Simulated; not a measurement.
# Sn2Pd2, BLYP: a self-consistent calculation at fixed positions

Program: an electronic-structure code (development build), plane waves with its own PAW datasets. The cell is a slab in vacuum. It was generated, and needn't be a real material.

## Input

Lengths are in Å, energies in eV and positions fractional. Keys for the starting density, mixing and convergence are left out.

```yaml
crystal:
  lattice:
    - [4.562167, 0.0, 0.0]
    - [2.359876, -3.898873, 0.0]
    - [0.0, 0.0, 20.0134994]
  atoms:
    - { symbol: Sn, position: [0.267962, 0.110141, 0.52878104] }
    - { symbol: Sn, position: [0.530077, 0.622492, 0.42471333] }
    - { symbol: Pd, position: [0.663386, 0.455909, 0.57528667] }
    - { symbol: Pd, position: [0.911835, 0.851282, 0.47731163] }
kpoints:
  mp_grid: { grid: [5, 5, 1], shift: [0.0, 0.0, 0.0] }
magnetization:
  spin_polarized: false
scf:
  occupations: { method: gaussian, width: 0.0765 }
  lower_state_search: "off"
hamiltonian:
  pseudopotentials: { kind: paw }
  xc: blyp
efield:
  axis: 3
  dipole_correction: true
  amplitude: -0.193
basis:
  ecutwfc: 420
```

## Result

- Free energy: -26055.9630 eV per cell, -6513.9908 eV per atom (its zero depends on the PAW datasets)
- Energy extrapolated to zero smearing: -26055.9583 eV per cell
- Valence electrons: 64
- k-points at the start of the run: 13
- Spin: not polarised

Electrons near each atom are the smooth valence density's integral over a sphere (radii in Å: Sn 1.40, Pd 1.40). The spheres may overlap, only waves up to 11 Å⁻¹ are summed, and the values aren't ionic charges.

| Atom | Electrons |
|---|---|
| Sn 1 | 12.36 |
| Sn 2 | 12.20 |
| Pd 3 | 17.18 |
| Pd 4 | 17.35 |

Long-wave Fourier components of the smooth valence density, as its integral over the cell times exp(-iG·r), in electrons:

| h k l | d, Å | Re | Im |
|---|---|---|---|
| 0 0 1 | 20.014 | -59.3 | 1.81 |
| 0 0 2 | 10.007 | 46.6 | -3.14 |
| 0 0 3 | 6.671 | -29.7 | 3.60 |
| 0 0 4 | 5.003 | 12.9 | -3.03 |
| 0 0 5 | 4.003 | 0.36 | 1.55 |
| 1 1 0 | 3.972 | 9.82 | -10.5 |
| 1 0 0 | 3.903 | -6.05 | 11.2 |
| 0 1 0 | 3.899 | -4.51 | 7.90 |
| 1 1 1 | 3.896 | -4.31 | 9.11 |
| 1 1 -1 | 3.896 | -12.0 | 8.01 |
| 1 0 1 | 3.831 | 2.58 | -10.4 |
| 1 0 -1 | 3.831 | 5.99 | -8.96 |
| 0 1 1 | 3.827 | 9.91 | -10.1 |
| 0 1 -1 | 3.827 | -4.95 | -4.88 |

This state isn't known to be the ground state.
